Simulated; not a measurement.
# Se4As4Ce4, r2SCAN: a self-consistent calculation at fixed positions

Program: an electronic-structure code (development build), plane waves with its own PAW datasets. The cell is a known structure type with other elements put in, at an estimated volume. It was generated, and needn't be a real material.

## Input

Lengths are in Å, energies in eV and positions fractional. Keys for the starting density, mixing and convergence are left out.

```yaml
crystal:
  lattice:
    - [4.06097588, 0.0, 0.0]
    - [0.0, 4.06147889, 0.0]
    - [0.0, 0.0, 17.75506969]
  atoms:
    - { symbol: Se, position: [0.248, 0.7465, 0.18591] }
    - { symbol: Se, position: [0.252, 0.7535, 0.68591] }
    - { symbol: Se, position: [0.752, 0.2535, 0.81409] }
    - { symbol: Se, position: [0.748, 0.2465, 0.31409] }
    - { symbol: As, position: [0.2362, 0.2638, 0.99997] }
    - { symbol: As, position: [0.2638, 0.2362, 0.49997] }
    - { symbol: As, position: [0.7638, 0.7362, 3.0e-05] }
    - { symbol: As, position: [0.7362, 0.7638, 0.50003] }
    - { symbol: Ce, position: [0.2454, 0.7444, 0.35971] }
    - { symbol: Ce, position: [0.2546, 0.7556, 0.85971] }
    - { symbol: Ce, position: [0.7546, 0.2556, 0.64029] }
    - { symbol: Ce, position: [0.7454, 0.2444, 0.14029] }
kpoints:
  mp_grid: { grid: [5, 5, 1], shift: [0.5, 0.5, 0.5] }
magnetization:
  spin_polarized: false
scf:
  occupations: { method: fermi_dirac, width: 0.0246 }
  lower_state_search: standard
hamiltonian:
  pseudopotentials: { kind: paw }
  xc: r2scan
basis:
  ecutwfc: 500
```

## Result

- Free energy: -67748.8068 eV per cell, -5645.7339 eV per atom (its zero depends on the PAW datasets)
- Energy extrapolated to zero smearing: -67748.7766 eV per cell
- Valence electrons: 172
- k-points at the start of the run: 13
- Spin: not polarised

Electrons near each atom are the smooth valence density's integral over a sphere (radii in Å: Se 1.40, As 1.40, Ce 1.40). The spheres may overlap, only waves up to 11 Å⁻¹ are summed, and the values aren't ionic charges.

| Atom | Electrons |
|---|---|
| Se 1 | 15.19 |
| Se 2 | 15.19 |
| Se 3 | 15.19 |
| Se 4 | 15.19 |
| As 5 | 13.94 |
| As 6 | 13.94 |
| As 7 | 13.94 |
| As 8 | 13.94 |
| Ce 9 | 9.23 |
| Ce 10 | 9.23 |
| Ce 11 | 9.23 |
| Ce 12 | 9.23 |

Long-wave Fourier components of the smooth valence density, as the integral over the cell of the density times exp(-iG·r), in electrons:

| h k l | d, Å | Re | Im |
|---|---|---|---|
| 0 0 2 | 8.877 | 6.69 | 0.00 |
| 0 0 4 | 4.439 | 19.5 | 0.00 |
| 0 1 1 | 3.959 | -3.90 | 0.00 |
| 0 1 -1 | 3.959 | -3.90 | 0.00 |
| 1 0 1 | 3.959 | 3.82 | 0.00 |
| 1 0 -1 | 3.959 | 3.82 | 0.00 |
| 0 1 2 | 3.693 | 11.7 | 0.00 |
| 0 1 -2 | 3.693 | -11.7 | 0.00 |
| 1 0 2 | 3.693 | -11.7 | 0.00 |
| 1 0 -2 | 3.693 | 11.7 | 0.00 |
| 0 1 3 | 3.349 | -3.41 | 0.00 |
| 0 1 -3 | 3.349 | -3.41 | 0.00 |
| 1 0 3 | 3.349 | 3.70 | 0.00 |
| 1 0 -3 | 3.349 | 3.70 | 0.00 |

This state isn't known to be the ground state. Spin polarisation was switched off, and a magnetic state may lie much lower.
